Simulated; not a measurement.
# F6BeVCs2, r2SCAN: a self-consistent calculation at fixed positions

Program: an electronic-structure code (development build), plane waves with its own PAW datasets. The cell is a known structure type with other elements put in, at an estimated volume. It was generated, and needn't be a real material.

## Input

Lengths are in Å, energies in eV and positions fractional. Keys for the starting density, mixing and convergence are left out.

```yaml
crystal:
  lattice:
    - [0.0, 4.3098, 4.3098]
    - [4.3098, 0.0, 4.3098]
    - [4.3098, 4.3098, 0.0]
  atoms:
    - { symbol: F, position: [0.785, 0.215, 0.215] }
    - { symbol: F, position: [0.215, 0.785, 0.215] }
    - { symbol: F, position: [0.215, 0.785, 0.785] }
    - { symbol: F, position: [0.785, 0.215, 0.785] }
    - { symbol: F, position: [0.215, 0.215, 0.785] }
    - { symbol: F, position: [0.785, 0.785, 0.215] }
    - { symbol: Be, position: [0.5, 0.5, 0.5] }
    - { symbol: V, position: [0.0, 0.0, 0.0] }
    - { symbol: Cs, position: [0.25, 0.25, 0.25] }
    - { symbol: Cs, position: [0.75, 0.75, 0.75] }
kpoints:
  mp_grid: { grid: [4, 4, 4], shift: [0.0, 0.0, 0.0] }
magnetization:
  spin_polarized: false
scf:
  occupations: { method: fermi_dirac }
  lower_state_search: "off"
hamiltonian:
  pseudopotentials: { kind: paw }
  xc: r2scan
basis:
  ecutwfc: 500
```

## Result

- Free energy: -19247.5814 eV per cell, -1924.7581 eV per atom (its zero depends on the PAW datasets)
- Energy extrapolated to zero smearing: -19247.3716 eV per cell
- Valence electrons: 75
- k-points at the start of the run: 8
- Spin: not polarised

Electrons near each atom are the smooth valence density's integral over a sphere (radii in Å: F 0.96, Be 1.31, V 1.40, Cs 1.40). The spheres may overlap, only waves up to 11 Å⁻¹ are summed, and the values aren't ionic charges.

| Atom | Electrons |
|---|---|
| F 1 | 6.76 |
| F 2 | 6.76 |
| F 3 | 6.76 |
| F 4 | 6.76 |
| F 5 | 6.76 |
| F 6 | 6.76 |
| Be 7 | 1.07 |
| V 8 | 13.89 |
| Cs 9 | 6.72 |
| Cs 10 | 6.72 |

Long-wave Fourier components of the smooth valence density, as its integral over the cell times exp(-iG·r), in electrons:

| h k l | d, Å | Re | Im |
|---|---|---|---|
| 0 0 1 | 4.976 | 17.9 | 0.00 |
| 0 1 0 | 4.976 | 17.9 | 0.00 |
| 1 0 0 | 4.976 | 17.9 | 0.00 |
| 1 1 1 | 4.976 | 17.9 | 0.00 |
| 0 1 1 | 4.310 | 14.4 | 0.00 |
| 1 0 1 | 4.310 | 14.4 | 0.00 |
| 1 1 0 | 4.310 | 14.4 | 0.00 |
| 0 1 -1 | 3.047 | 5.84 | 0.00 |
| 1 0 -1 | 3.047 | 5.84 | 0.00 |
| 1 1 2 | 3.047 | 5.84 | 0.00 |
| 1 -1 0 | 3.047 | 5.84 | 0.00 |
| 1 2 1 | 3.047 | 5.84 | 0.00 |
| 2 1 1 | 3.047 | 5.84 | 0.00 |
| 0 1 2 | 2.599 | 5.34 | 0.00 |

This state isn't known to be the ground state.
